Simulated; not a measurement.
# S2Zn2Ce2O2, a composed functional: a self-consistent calculation at fixed positions

Program: an electronic-structure code (development build), plane waves with its own PAW datasets. The cell is a known structure type with other elements put in, at an estimated volume. It was generated, and needn't be a real material.

## Input

Lengths are in Å, energies in eV and positions fractional. Keys for the starting density, mixing and convergence are left out.

```yaml
crystal:
  lattice:
    - [3.975302, 0.0, 0.0]
    - [0.0, 3.975302, 0.0]
    - [0.0, 0.0, 8.459222]
  atoms:
    - { symbol: S, position: [0.25, 0.25, 0.67] }
    - { symbol: S, position: [0.75, 0.75, 0.33] }
    - { symbol: Zn, position: [0.25, 0.75, 0.5] }
    - { symbol: Zn, position: [0.75, 0.25, 0.5] }
    - { symbol: Ce, position: [0.25, 0.25, 0.1508] }
    - { symbol: Ce, position: [0.75, 0.75, 0.8492] }
    - { symbol: O, position: [0.25, 0.75, 0.0] }
    - { symbol: O, position: [0.75, 0.25, 0.0] }
kpoints:
  mp_grid: { grid: [5, 5, 2], shift: [0.0, 0.0, 0.5] }
magnetization:
  spin_polarized: false
scf:
  occupations: { method: gaussian, width: 0.0828 }
  lower_state_search: standard
hamiltonian:
  pseudopotentials: { kind: paw }
  xc: { exchange: r2scan, correlation: pbesol }
basis:
  ecutwfc: 500
```

## Result

- Free energy: -22827.7946 eV per cell, -2853.4743 eV per atom (its zero depends on the PAW datasets)
- Energy extrapolated to zero smearing: -22827.7740 eV per cell
- Valence electrons: 72
- k-points at the start of the run: 6
- Spin: not polarised

Electrons near each atom are the smooth valence density's integral over a sphere (radii in Å: S 1.32, Zn 1.40, Ce 1.40, O 0.95). The spheres may overlap, only waves up to 11 Å⁻¹ are summed, and the values aren't ionic charges.

| Atom | Electrons |
|---|---|
| S 1 | 5.50 |
| S 2 | 5.50 |
| Zn 3 | 11.40 |
| Zn 4 | 11.40 |
| Ce 5 | 9.38 |
| Ce 6 | 9.38 |
| O 7 | 5.76 |
| O 8 | 5.76 |

Long-wave Fourier components of the smooth valence density, as its integral over the cell times exp(-iG·r), in electrons:

| h k l | d, Å | Re | Im |
|---|---|---|---|
| 0 0 1 | 8.459 | -4.04 | 0.00 |
| 0 0 2 | 4.230 | 21.4 | 0.00 |
| 0 1 1 | 3.598 | -3.69 | 0.00 |
| 0 1 -1 | 3.598 | 3.69 | 0.00 |
| 1 0 1 | 3.598 | -3.69 | 0.00 |
| 1 0 -1 | 3.598 | 3.69 | 0.00 |
| 0 1 2 | 2.897 | -12.3 | 0.00 |
| 0 1 -2 | 2.897 | 12.3 | 0.00 |
| 1 0 2 | 2.897 | -12.3 | 0.00 |
| 1 0 -2 | 2.897 | 12.3 | 0.00 |
| 0 0 3 | 2.820 | -10.7 | 0.00 |
| 1 1 0 | 2.811 | 12.2 | 0.00 |
| 1 -1 0 | 2.811 | -12.2 | 0.00 |
| 1 1 1 | 2.667 | -9.55 | 0.00 |

This state isn't known to be the ground state.
